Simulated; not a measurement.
# Co2Se2, PBE with spin-orbit coupling: a self-consistent calculation at fixed positions

Program: an electronic-structure code (development build), plane waves with its own PAW datasets. The cell is a known structure type with other elements put in, at an estimated volume. It was generated, and needn't be a real material.

## Input

Lengths are in Å, energies in eV and positions fractional. Keys for the starting density, mixing and convergence are left out.

```yaml
crystal:
  lattice:
    - [3.589506, 0.0, 0.0]
    - [-1.794753, 3.108605, 0.0]
    - [0.0, 0.0, 5.474076]
  atoms:
    - { symbol: Co, position: [0.0, 0.0, 0.0], spin: 1.7, spin_axis: [0.31581, -0.21558, -0.92401] }
    - { symbol: Co, position: [0.0, 0.0, 0.5], spin: 1.7, spin_axis: [-0.88365, -0.34261, 0.31904] }
    - { symbol: Se, position: [0.3333, 0.6667, 0.25] }
    - { symbol: Se, position: [0.6666, 0.3333, 0.75] }
kpoints:
  mp_grid: { grid: [6, 6, 4], shift: [0.0, 0.0, 0.0] }
magnetization:
  noncollinear: true
  spin_orbit: true
scf:
  occupations: { method: fermi_dirac }
hamiltonian:
  pseudopotentials: { kind: paw_fr }
  xc: pbe
basis:
  ecutwfc: 420
```

## Result

The moments were held by a constraint that the input above leaves out: spin_locking {"lock_directions": true}.

- Free energy: -21191.7666 eV per cell, -5297.9416 eV per atom (its zero depends on the PAW datasets)
- Energy extrapolated to zero smearing: -21191.6959 eV per cell
- Valence electrons: 66
- k-points at the start of the run: 144
- Spin: spinor wavefunctions
- Total spin moment of the cell: about (0.0, 0.0, 0.0) μB

Electrons near each atom are the smooth valence density's integral over a sphere (radii in Å: Co 1.39, Se 1.40). The spheres may overlap, only waves up to 11 Å⁻¹ are summed, and the values aren't ionic charges. The spin moments are the program's own, under a smooth weight round each atom that overlaps its neighbours', so an atom can show some of a neighbour's spin and they needn't add up to the total.

| Atom | Electrons | Spin moment (x, y, z), μB |
|---|---|---|
| Co 1 | 16.77 | 0.01, -0.01, -0.04 |
| Co 2 | 16.77 | -0.02, -0.01, 0.01 |
| Se 3 | 15.17 | 0.00, 0.00, 0.00 |
| Se 4 | 15.17 | 0.00, 0.00, 0.00 |

Long-wave Fourier components of the smooth valence density, as its integral over the cell times exp(-iG·r), in electrons:

| h k l | d, Å | Re | Im |
|---|---|---|---|
| 0 1 0 | 3.109 | 14.6 | 0.00 |
| 1 0 0 | 3.109 | 14.6 | 0.00 |
| 1 -1 0 | 3.109 | 14.6 | 0.00 |
| 0 0 2 | 2.737 | 3.69 | 0.00 |
| 0 1 1 | 2.703 | 17.5 | 0.00 |
| 0 1 -1 | 2.703 | -17.5 | 0.00 |
| 1 0 1 | 2.703 | -17.5 | -0.01 |
| 1 0 -1 | 2.703 | 17.5 | 0.01 |
| 1 -1 1 | 2.703 | 17.5 | 0.01 |
| 1 -1 -1 | 2.703 | -17.5 | -0.01 |
| 0 1 2 | 2.054 | 27.6 | 0.00 |
| 0 1 -2 | 2.054 | 27.6 | 0.00 |
| 1 0 2 | 2.054 | 27.6 | 0.00 |
| 1 0 -2 | 2.054 | 27.6 | 0.00 |
